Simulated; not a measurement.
# TlPr3, PBE: a self-consistent calculation at fixed positions

Program: an electronic-structure code (development build), plane waves with its own PAW datasets. The cell is a slab in vacuum. It was generated, and needn't be a real material.

## Input

Lengths are in Å, energies in eV and positions fractional. Keys for the starting density, mixing and convergence are left out.

```yaml
crystal:
  lattice:
    - [4.9485, 0.0, 0.0]
    - [-0.243452, -5.015932, 0.0]
    - [0.0, 0.0, 11.996599]
  atoms:
    - { symbol: Tl, position: [0.954657, 0.956447, 0.29598] }
    - { symbol: Pr, position: [0.468016, 0.478958, 0.284372], spin: 2.0 }
    - { symbol: Pr, position: [0.445789, 0.009683, 0.089637], spin: 2.0 }
    - { symbol: Pr, position: [0.985749, 0.457542, 0.102324], spin: 2.0 }
kpoints:
  mp_grid: { grid: [4, 4, 1], shift: [0.5, 0.5, 0.0] }
magnetization:
  spin_polarized: true
scf:
  occupations: { method: cold, width: 0.0445 }
hamiltonian:
  pseudopotentials: { kind: paw }
  xc: pbe
basis:
  ecutwfc: 420
```

## Result

- Free energy: -32245.9344 eV per cell, -8061.4836 eV per atom (its zero depends on the PAW datasets)
- Energy extrapolated to zero smearing: -32245.9362 eV per cell
- Valence electrons: 52
- k-points at the start of the run: 8
- Spin: collinear
- Total spin moment of the cell: about 9.0 μB

Electrons near each atom are the smooth valence density's integral over a sphere (radii in Å: Tl 1.40, Pr 1.40). The spheres may overlap, only waves up to 11 Å⁻¹ are summed, and the values aren't ionic charges. The spin moments are the program's own, from other spheres that don't overlap.

| Atom | Electrons | Spin moment, μB |
|---|---|---|
| Tl 1 | 11.33 | -0.02 |
| Pr 2 | 10.49 | 2.55 |
| Pr 3 | 10.53 | 2.64 |
| Pr 4 | 10.56 | 2.60 |

Long-wave Fourier components of the smooth valence density, as its integral over the cell times exp(-iG·r), in electrons:

| h k l | d, Å | Re | Im |
|---|---|---|---|
| 0 0 1 | 11.997 | 13.9 | -37.8 |
| 0 0 2 | 5.998 | -11.4 | -9.07 |
| 0 1 0 | 5.016 | 0.97 | -1.48 |
| 1 0 0 | 4.943 | 1.29 | -1.21 |
| 0 1 1 | 4.628 | -0.70 | -3.01 |
| 0 1 -1 | 4.628 | -0.06 | -2.69 |
| 1 0 1 | 4.570 | -1.18 | -3.73 |
| 1 0 -1 | 4.570 | -0.82 | -0.83 |
| 0 0 3 | 3.999 | 7.60 | -3.14 |
| 0 1 2 | 3.848 | -2.28 | -0.01 |
| 0 1 -2 | 3.848 | 4.28 | -3.52 |
| 1 0 2 | 3.814 | -3.59 | -0.67 |
| 1 0 -2 | 3.814 | 1.18 | -2.37 |
| 1 -1 0 | 3.609 | 1.99 | -0.91 |

This state isn't known to be the ground state. An open f shell has many self-consistent states, and a run often ends in a higher one.
